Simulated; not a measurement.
# Au12K8, a composed functional: a self-consistent calculation at fixed positions

Program: an electronic-structure code (development build), plane waves with its own PAW datasets. The cell is a slab in vacuum. It was generated, and needn't be a real material.

## Input

Lengths are in Å, energies in eV and positions fractional. Keys for the starting density, mixing and convergence are left out.

```yaml
crystal:
  lattice:
    - [4.766447, 0.0, 0.0]
    - [-0.157749, -5.444973, 0.0]
    - [0.0, 0.0, 31.132852]
  atoms:
    - { symbol: Au, position: [0.376111, 0.416587, 0.124895] }
    - { symbol: Au, position: [0.92567, 0.93026, 0.286546] }
    - { symbol: Au, position: [0.334435, 0.429093, 0.429217] }
    - { symbol: Au, position: [0.85697, 0.899265, 0.587311] }
    - { symbol: Au, position: [0.903932, 0.669107, 0.126668] }
    - { symbol: Au, position: [0.349701, 0.190452, 0.282225] }
    - { symbol: Au, position: [0.861756, 0.67525, 0.439554] }
    - { symbol: Au, position: [0.345169, 0.178273, 0.596325] }
    - { symbol: Au, position: [0.934128, 0.178608, 0.123611] }
    - { symbol: Au, position: [0.36751, 0.683856, 0.28004] }
    - { symbol: Au, position: [0.894556, 0.159722, 0.440453] }
    - { symbol: Au, position: [0.341956, 0.65923, 0.585156] }
    - { symbol: K, position: [0.399596, 0.906788, 0.065901] }
    - { symbol: K, position: [0.842628, 0.435902, 0.22328] }
    - { symbol: K, position: [0.40392, 0.919787, 0.376597] }
    - { symbol: K, position: [0.876515, 0.445685, 0.535518] }
    - { symbol: K, position: [0.924453, 0.417871, 0.03053] }
    - { symbol: K, position: [0.372588, 0.923385, 0.182273] }
    - { symbol: K, position: [0.844609, 0.440247, 0.343936] }
    - { symbol: K, position: [0.371827, 0.903142, 0.49849] }
kpoints:
  mp_grid: { grid: [4, 4, 1], shift: [0.5, 0.5, 0.0] }
magnetization:
  spin_polarized: false
scf:
  occupations: { method: methfessel_paxton, width: 0.0128 }
  lower_state_search: "off"
hamiltonian:
  pseudopotentials: { kind: paw }
  xc: { exchange: r2scan, correlation: pbesol }
basis:
  ecutwfc: 500
```

## Result

- Free energy: -170497.9797 eV per cell, -8524.8990 eV per atom (its zero depends on the PAW datasets)
- Energy extrapolated to zero smearing: -170497.9796 eV per cell
- Valence electrons: 300
- k-points at the start of the run: 8
- Spin: not polarised

Electrons near each atom are the smooth valence density's integral over a sphere (radii in Å: Au 1.40, K 1.40). The spheres may overlap, only waves up to 11 Å⁻¹ are summed, and the values aren't ionic charges.

| Atom | Electrons |
|---|---|
| Au 1 | 18.01 |
| Au 2 | 18.03 |
| Au 3 | 17.95 |
| Au 4 | 17.87 |
| Au 5 | 17.95 |
| Au 6 | 18.01 |
| Au 7 | 17.95 |
| Au 8 | 17.82 |
| Au 9 | 18.02 |
| Au 10 | 17.98 |
| Au 11 | 17.95 |
| Au 12 | 17.92 |
| K 13 | 7.88 |
| K 14 | 7.88 |
| K 15 | 7.89 |
| K 16 | 7.92 |
| K 17 | 7.84 |
| K 18 | 7.90 |
| K 19 | 7.89 |
| K 20 | 7.90 |

Long-wave Fourier components of the smooth valence density, as its integral over the cell times exp(-iG·r), in electrons:

| h k l | d, Å | Re | Im |
|---|---|---|---|
| 0 0 1 | 31.133 | -78.7 | -121 |
| 0 0 2 | 15.566 | 25.0 | -49.9 |
| 0 0 3 | 10.378 | -23.7 | 3.58 |
| 0 0 4 | 7.783 | -42.2 | -39.0 |
| 0 0 5 | 6.227 | -5.27 | -14.3 |
| 0 1 0 | 5.445 | -4.47 | 4.03 |
| 0 1 1 | 5.364 | -14.1 | -3.32 |
| 0 1 -1 | 5.364 | -6.71 | -19.9 |
| 0 0 6 | 5.189 | -82.4 | 99.9 |
| 0 1 2 | 5.140 | -11.6 | -3.08 |
| 0 1 -2 | 5.140 | -14.5 | -0.64 |
| 0 1 3 | 4.822 | -3.94 | 32.5 |
| 0 1 -3 | 4.822 | 35.0 | -27.9 |
| 1 0 0 | 4.764 | 15.0 | -17.0 |

This state isn't known to be the ground state.
